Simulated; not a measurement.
# Os8Si8La3, r2SCAN: a self-consistent calculation at fixed positions

Program: an electronic-structure code (development build), plane waves with its own PAW datasets. The cell is a crystal's, with a point defect. It was generated, and needn't be a real material.

## Input

Lengths are in Å, energies in eV and positions fractional. Keys for the starting density, mixing and convergence are left out.

```yaml
crystal:
  lattice:
    - [1.946732, 6.124607, 4.940693]
    - [6.108334, -1.995356, 4.770942]
    - [2.043743, 1.909792, -4.816214]
  atoms:
    - { symbol: Os, position: [0.37756, 0.438673, 0.320272] }
    - { symbol: Os, position: [0.378071, 0.940811, 0.8168] }
    - { symbol: Os, position: [0.874493, 0.190669, 0.562055] }
    - { symbol: Os, position: [0.876511, 0.693199, 0.061396] }
    - { symbol: Os, position: [0.121947, 0.307015, 0.940942] }
    - { symbol: Os, position: [0.12167, 0.811713, 0.430552] }
    - { symbol: Os, position: [0.624668, 0.058257, 0.194917] }
    - { symbol: Os, position: [0.625574, 0.556209, 0.678367] }
    - { symbol: Si, position: [0.187305, 0.09681, 0.530196] }
    - { symbol: Si, position: [0.186579, 0.586184, 0.037881] }
    - { symbol: Si, position: [0.696812, 0.336203, 0.28982] }
    - { symbol: Si, position: [0.687786, 0.837847, 0.780174] }
    - { symbol: Si, position: [0.312354, 0.162268, 0.2174] }
    - { symbol: Si, position: [0.314675, 0.65689, 0.72294] }
    - { symbol: Si, position: [0.809588, 0.416116, 0.975447] }
    - { symbol: Si, position: [0.811793, 0.90635, 0.464911] }
    - { symbol: La, position: [0.00822, 0.993846, 0.010319] }
    - { symbol: La, position: [0.00363, 0.489031, 0.496302] }
    - { symbol: La, position: [0.504688, 0.251934, 0.754875] }
kpoints:
  mp_grid: { grid: [3, 3, 4], shift: [0.5, 0.5, 0.0] }
magnetization:
  spin_polarized: false
scf:
  occupations: { method: fermi_dirac }
  lower_state_search: "off"
hamiltonian:
  pseudopotentials: { kind: paw }
  xc: r2scan
basis:
  ecutwfc: 500
```

## Result

- Free energy: -115095.5969 eV per cell, -6057.6630 eV per atom (its zero depends on the PAW datasets)
- Energy extrapolated to zero smearing: -115095.4375 eV per cell
- Valence electrons: 193
- k-points at the start of the run: 19
- Spin: not polarised

Electrons near each atom are the smooth valence density's integral over a sphere (radii in Å: Os 1.40, Si 1.40, La 1.40). The spheres may overlap, only waves up to 11 Å⁻¹ are summed, and the values aren't ionic charges.

| Atom | Electrons |
|---|---|
| Os 1 | 15.33 |
| Os 2 | 15.22 |
| Os 3 | 15.42 |
| Os 4 | 15.38 |
| Os 5 | 15.41 |
| Os 6 | 15.29 |
| Os 7 | 15.33 |
| Os 8 | 15.30 |
| Si 9 | 4.26 |
| Si 10 | 4.37 |
| Si 11 | 4.47 |
| Si 12 | 4.29 |
| Si 13 | 4.44 |
| Si 14 | 4.18 |
| Si 15 | 4.27 |
| Si 16 | 4.37 |
| La 17 | 8.38 |
| La 18 | 8.39 |
| La 19 | 8.37 |

Long-wave Fourier components of the smooth valence density, as its integral over the cell times exp(-iG·r), in electrons:

| h k l | d, Å | Re | Im |
|---|---|---|---|
| 1 0 0 | 7.548 | 9.34 | 0.45 |
| 0 1 0 | 7.175 | 0.24 | -9.75 |
| 1 1 0 | 6.316 | 0.17 | 7.99 |
| 0 0 1 | 5.261 | -1.03 | 5.42 |
| 0 1 -1 | 4.953 | 7.90 | 2.57 |
| 1 1 -1 | 4.839 | -81.2 | -0.21 |
| 1 -1 0 | 4.523 | 0.39 | -6.99 |
| 1 0 -1 | 4.473 | 1.47 | 6.38 |
| 1 0 1 | 4.175 | 0.66 | -8.50 |
| 2 1 0 | 3.898 | -0.33 | -5.80 |
| 2 0 0 | 3.774 | 8.27 | -1.06 |
| 0 1 1 | 3.770 | 9.60 | 0.33 |
| 1 2 0 | 3.742 | 2.03 | 0.50 |
| 1 -1 1 | 3.678 | 7.17 | -1.33 |

This state isn't known to be the ground state.
